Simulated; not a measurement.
# HoSe2Rb, PBE: a self-consistent calculation at fixed positions

Program: an electronic-structure code (development build), plane waves with its own PAW datasets. The cell is a known structure type with other elements put in, then strained and with its atoms displaced. It was generated, and needn't be a real material.

## Input

Lengths are in Å, energies in eV and positions fractional. Keys for the starting density, mixing and convergence are left out.

```yaml
crystal:
  lattice:
    - [2.074362, 3.638643, 0.030441]
    - [-2.06264, 3.631875, 0.084505]
    - [-0.105883, -2.298328, 7.885157]
  atoms:
    - { symbol: Ho, position: [0.539284, 0.489343, 0.497591] }
    - { symbol: Se, position: [0.234496, 0.245913, 0.689107] }
    - { symbol: Se, position: [0.738383, 0.75404, 0.326301] }
    - { symbol: Rb, position: [0.985461, 0.032673, 0.996529] }
kpoints:
  mp_grid: { grid: [5, 5, 3], shift: [0.0, 0.0, 0.5] }
magnetization:
  spin_polarized: false
scf:
  occupations: { method: fermi_dirac }
  lower_state_search: "off"
hamiltonian:
  pseudopotentials: { kind: paw }
  xc: pbe
basis:
  ecutwfc: 420
```

## Result

- Free energy: -25528.2077 eV per cell, -6382.0519 eV per atom (its zero depends on the PAW datasets)
- Energy extrapolated to zero smearing: -25527.8742 eV per cell
- Valence electrons: 62
- k-points at the start of the run: 38
- Spin: not polarised

Electrons near each atom are the smooth valence density's integral over a sphere (radii in Å: Ho 1.40, Se 1.40, Rb 1.40). The spheres may overlap, only waves up to 11 Å⁻¹ are summed, and the values aren't ionic charges.

| Atom | Electrons |
|---|---|
| Ho 1 | 19.04 |
| Se 2 | 15.11 |
| Se 3 | 15.20 |
| Rb 4 | 7.46 |

Long-wave Fourier components of the smooth valence density, as its integral over the cell times exp(-iG·r), in electrons:

| h k l | d, Å | Re | Im |
|---|---|---|---|
| 0 0 1 | 7.918 | -24.2 | 0.50 |
| 0 0 2 | 3.959 | 4.73 | 2.33 |
| 1 1 -1 | 3.575 | -0.45 | 3.49 |
| 0 1 0 | 3.569 | -9.41 | -2.04 |
| 1 0 0 | 3.556 | -9.21 | 4.18 |
| 1 1 0 | 3.506 | -4.32 | -5.31 |
| 1 0 -1 | 3.452 | -2.41 | -6.42 |
| 0 1 -1 | 3.400 | -2.34 | -1.39 |
| 0 1 1 | 3.125 | 38.4 | -0.64 |
| 1 0 1 | 3.070 | 37.7 | -1.95 |
| 1 1 -2 | 3.057 | 32.4 | -0.79 |
| 1 1 1 | 2.932 | 0.56 | 2.21 |
| 1 0 -2 | 2.879 | 6.95 | 6.73 |
| 0 1 -2 | 2.812 | 6.19 | 0.09 |

This state isn't known to be the ground state.
